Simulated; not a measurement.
# As8Ag4Nd4, PBE: a self-consistent calculation at fixed positions

Program: an electronic-structure code (development build), plane waves with its own PAW datasets. The cell is a crystal's, with a point defect. It was generated, and needn't be a real material.

## Input

Lengths are in Å, energies in eV and positions fractional. Keys for the starting density, mixing and convergence are left out.

```yaml
crystal:
  lattice:
    - [7.756128, 0.003885, -0.009394]
    - [0.001962, 3.855099, 0.023941]
    - [3.86577, 0.063993, 10.152904]
  atoms:
    - { symbol: As, position: [0.043122, 0.2548, 0.177082] }
    - { symbol: Ag, position: [0.549304, 0.246194, 0.180159] }
    - { symbol: As, position: [0.471978, 0.75734, 0.822886] }
    - { symbol: As, position: [0.97353, 0.745138, 0.82261] }
    - { symbol: As, position: [0.125407, 0.774748, 0.996546] }
    - { symbol: Ag, position: [0.636325, 0.754809, 0.994962] }
    - { symbol: Ag, position: [0.381248, 0.260498, 0.006907] }
    - { symbol: Ag, position: [0.869373, 0.262732, 0.000814] }
    - { symbol: Nd, position: [0.260381, 0.258809, 0.723583], spin: 3.0 }
    - { symbol: Nd, position: [0.763219, 0.25205, 0.735647], spin: 3.0 }
    - { symbol: Nd, position: [0.239802, 0.770729, 0.274041], spin: 3.0 }
    - { symbol: Nd, position: [0.743666, 0.750772, 0.259961], spin: 3.0 }
    - { symbol: As, position: [0.371757, 0.761134, 0.497441] }
    - { symbol: As, position: [0.878898, 0.741132, 0.48547] }
    - { symbol: As, position: [0.112604, 0.257332, 0.505103] }
    - { symbol: As, position: [0.626524, 0.228667, 0.497578] }
kpoints:
  mp_grid: { grid: [3, 5, 2], shift: [0.5, 0.0, 0.0] }
magnetization:
  spin_polarized: true
scf:
  occupations: { method: fermi_dirac }
hamiltonian:
  pseudopotentials: { kind: paw }
  xc: pbe
basis:
  ecutwfc: 420
```

## Result

- Free energy: -98541.2751 eV per cell, -6158.8297 eV per atom (its zero depends on the PAW datasets)
- Energy extrapolated to zero smearing: -98540.9816 eV per cell
- Valence electrons: 252
- k-points at the start of the run: 16
- Spin: collinear

Electrons near each atom are the smooth valence density's integral over a sphere (radii in Å: As 1.40, Ag 1.40, Nd 1.40). The spheres may overlap, only waves up to 11 Å⁻¹ are summed, and the values aren't ionic charges. The spin moments are the program's own, from other spheres that don't overlap.

| Atom | Electrons | Spin moment, μB |
|---|---|---|
| As 1 | 14.33 | -0.01 |
| Ag 2 | 18.45 | 0.03 |
| As 3 | 14.30 | -0.02 |
| As 4 | 14.40 | -0.02 |
| As 5 | 14.15 | 0.04 |
| Ag 6 | 18.41 | 0.01 |
| Ag 7 | 18.34 | 0.01 |
| Ag 8 | 18.43 | 0.01 |
| Nd 9 | 11.71 | 3.11 |
| Nd 10 | 11.71 | 3.13 |
| Nd 11 | 11.72 | 3.15 |
| Nd 12 | 11.76 | 3.17 |
| As 13 | 14.11 | -0.03 |
| As 14 | 14.10 | -0.03 |
| As 15 | 14.13 | -0.03 |
| As 16 | 14.07 | -0.03 |

Long-wave Fourier components of the smooth valence density, as the integral over the cell of the density times exp(-iG·r), in electrons:

| h k l | d, Å | Re | Im |
|---|---|---|---|
| 0 0 1 | 10.157 | 32.3 | -4.95 |
| 1 0 0 | 7.252 | -4.32 | 6.39 |
| 1 0 1 | 7.240 | -3.02 | 9.79 |
| 1 0 -1 | 5.107 | -6.85 | 3.04 |
| 1 0 2 | 5.095 | -1.47 | 6.08 |
| 0 0 2 | 5.079 | 38.1 | -0.91 |
| 2 0 1 | 3.878 | -2.10 | 0.10 |
| 0 1 0 | 3.855 | 2.02 | -6.25 |
| 2 0 0 | 3.626 | 9.93 | -2.63 |
| 2 0 2 | 3.620 | -11.4 | 7.17 |
| 0 1 1 | 3.619 | -12.1 | -5.23 |
| 1 0 -2 | 3.603 | 1.96 | -0.64 |
| 1 0 3 | 3.595 | 0.42 | -2.46 |
| 0 1 -1 | 3.589 | 10.0 | -2.46 |

This state isn't known to be the ground state. An open f shell has many self-consistent states, and a run often ends in a higher one.
